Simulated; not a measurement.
# NaGdTe2, r2SCAN: a self-consistent calculation at fixed positions

Program: an electronic-structure code (development build), plane waves with its own PAW datasets. The cell is a known structure type with other elements put in, then strained and with its atoms displaced. It was generated, and needn't be a real material.

## Input

Lengths are in Å, energies in eV and positions fractional. Keys for the starting density, mixing and convergence are left out.

```yaml
crystal:
  lattice:
    - [4.461651, -0.038397, 0.020364]
    - [-2.264078, 3.856096, 0.012092]
    - [-2.205676, 1.343926, 7.914709]
  atoms:
    - { symbol: Na, position: [0.002195, 0.063477, 0.996635] }
    - { symbol: Gd, position: [0.457051, 0.482853, 0.503812] }
    - { symbol: Te, position: [0.264986, 0.729613, 0.726369] }
    - { symbol: Te, position: [0.705742, 0.186592, 0.27666] }
kpoints:
  mp_grid: { grid: [5, 5, 3], shift: [0.5, 0.5, 0.5] }
magnetization:
  spin_polarized: false
scf:
  occupations: { method: gaussian, width: 0.0136 }
  lower_state_search: standard
hamiltonian:
  pseudopotentials: { kind: paw }
  xc: r2scan
basis:
  ecutwfc: 500
```

## Result

- Free energy: -24822.0924 eV per cell, -6205.5231 eV per atom (its zero depends on the PAW datasets)
- Energy extrapolated to zero smearing: -24822.0921 eV per cell
- Valence electrons: 59
- k-points at the start of the run: 38
- Spin: not polarised

Electrons near each atom are the smooth valence density's integral over a sphere (radii in Å: Na 1.40, Gd 1.40, Te 1.40). The spheres may overlap, only waves up to 11 Å⁻¹ are summed, and the values aren't ionic charges.

| Atom | Electrons |
|---|---|
| Na 1 | 8.17 |
| Gd 2 | 15.76 |
| Te 3 | 14.23 |
| Te 4 | 14.20 |

Long-wave Fourier components of the smooth valence density, as its integral over the cell times exp(-iG·r), in electrons:

| h k l | d, Å | Re | Im |
|---|---|---|---|
| 0 0 1 | 7.917 | -12.5 | 0.61 |
| 0 0 2 | 3.958 | -2.06 | 0.12 |
| 1 -1 -1 | 3.834 | -0.83 | -0.50 |
| 1 0 0 | 3.787 | -8.91 | -3.81 |
| 0 1 0 | 3.780 | -2.73 | -3.32 |
| 1 -1 0 | 3.696 | -3.21 | 8.48 |
| 0 1 1 | 3.663 | -2.67 | -7.19 |
| 1 0 -1 | 3.629 | -1.89 | 1.16 |
| 1 -1 -2 | 3.248 | 35.9 | 1.78 |
| 1 0 1 | 3.238 | 37.7 | 4.42 |
| 0 1 -1 | 3.205 | 35.5 | 3.81 |
| 1 -1 1 | 3.011 | -2.32 | 0.79 |
| 0 1 2 | 3.002 | -0.95 | -2.12 |
| 1 0 -2 | 2.961 | 5.65 | -2.64 |

This state isn't known to be the ground state.
